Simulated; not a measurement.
# O2C2N2BPH10, PBE: a self-consistent calculation at fixed positions

Program: an electronic-structure code (development build), plane waves with its own PAW datasets. The system is an isolated atom, molecule or cluster in a periodic box.

## Input

Lengths are in Å, energies in eV and positions fractional. Keys for the starting density, mixing and convergence are left out.

```yaml
crystal:
  lattice:
    - [16.98891, 0.0, 0.0]
    - [0.0, 15.260281, 0.0]
    - [0.0, 0.0, 16.947116]
  atoms:
    - { symbol: O, position: [0.524838783, 0.510382845, 0.390898892] }
    - { symbol: C, position: [0.45662972, 0.498891982, 0.444308046] }
    - { symbol: C, position: [0.383373638, 0.530031356, 0.399234586] }
    - { symbol: "N", position: [0.448084651, 0.407769135, 0.4683889] }
    - { symbol: O, position: [0.46098919, 0.555410511, 0.512846231] }
    - { symbol: B, position: [0.535022268, 0.525826707, 0.553223295] }
    - { symbol: P, position: [0.602571266, 0.619180246, 0.591163583] }
    - { symbol: "N", position: [0.531466698, 0.596365013, 0.382700667] }
    - { symbol: H, position: [0.386061971, 0.496756708, 0.341362658] }
    - { symbol: H, position: [0.332935599, 0.497673039, 0.425100927] }
    - { symbol: H, position: [0.37802714, 0.596524292, 0.402651714] }
    - { symbol: H, position: [0.434378983, 0.370649325, 0.414926918] }
    - { symbol: H, position: [0.39859884, 0.396624335, 0.497406703] }
    - { symbol: H, position: [0.550928166, 0.465097383, 0.572457306] }
    - { symbol: H, position: [0.667064401, 0.569156129, 0.60598681] }
    - { symbol: H, position: [0.572967037, 0.629350675, 0.666243339] }
    - { symbol: H, position: [0.566160467, 0.594946725, 0.333756661] }
    - { symbol: H, position: [0.55821301, 0.62431492, 0.425139195] }
kpoints:
  mp_grid: { grid: [1, 1, 1], shift: [0.0, 0.0, 0.0] }
magnetization:
  spin_polarized: false
scf:
  occupations: { method: fermi_dirac }
  lower_state_search: "off"
hamiltonian:
  pseudopotentials: { kind: paw }
  xc: pbe
basis:
  ecutwfc: 420
```

## Result

- Free energy: -3471.5965 eV per cell, -192.8665 eV per atom (its zero depends on the PAW datasets)
- Energy extrapolated to zero smearing: -3471.5965 eV per cell
- Valence electrons: 48
- k-points at the start of the run: 1
- Spin: not polarised

Electrons near each atom are the smooth valence density's integral over a sphere (radii in Å: O 0.95, C 1.06, N 1.02, B 1.15, P 1.39, H 0.66). The spheres may overlap, only waves up to 11 Å⁻¹ are summed, and the values aren't ionic charges.

| Atom | Electrons |
|---|---|
| O 1 | 6.03 |
| C 2 | 4.86 |
| C 3 | 4.72 |
| N 4 | 5.44 |
| O 5 | 5.85 |
| B 6 | 3.56 |
| P 7 | 5.15 |
| N 8 | 5.80 |
| H 9 | 0.86 |
| H 10 | 0.89 |
| H 11 | 0.96 |
| H 12 | 0.84 |
| H 13 | 1.02 |
| H 14 | 0.95 |
| H 15 | 0.79 |
| H 16 | 0.75 |
| H 17 | 0.98 |
| H 18 | 1.11 |

Long-wave Fourier components of the smooth valence density, as its integral over the cell times exp(-iG·r), in electrons:

| h k l | d, Å | Re | Im |
|---|---|---|---|
| 1 0 0 | 16.989 | -42.4 | -2.03 |
| 0 0 1 | 16.947 | -40.3 | -9.40 |
| 0 1 0 | 15.260 | -42.0 | 8.41 |
| 1 0 1 | 11.998 | 31.1 | 11.2 |
| 1 0 -1 | 11.998 | 40.4 | -6.31 |
| 1 1 0 | 11.353 | 33.4 | -4.38 |
| 1 -1 0 | 11.353 | 40.8 | 9.74 |
| 0 1 1 | 11.340 | 35.3 | 2.99 |
| 0 1 -1 | 11.340 | 35.4 | -15.1 |
| 1 1 1 | 9.432 | -24.8 | -7.11 |
| 1 1 -1 | 9.432 | -32.1 | 11.5 |
| 1 -1 1 | 9.432 | -30.1 | -15.2 |
| 1 -1 -1 | 9.432 | -38.6 | -0.57 |
| 2 0 0 | 8.495 | 28.8 | 3.04 |

This state isn't known to be the ground state.
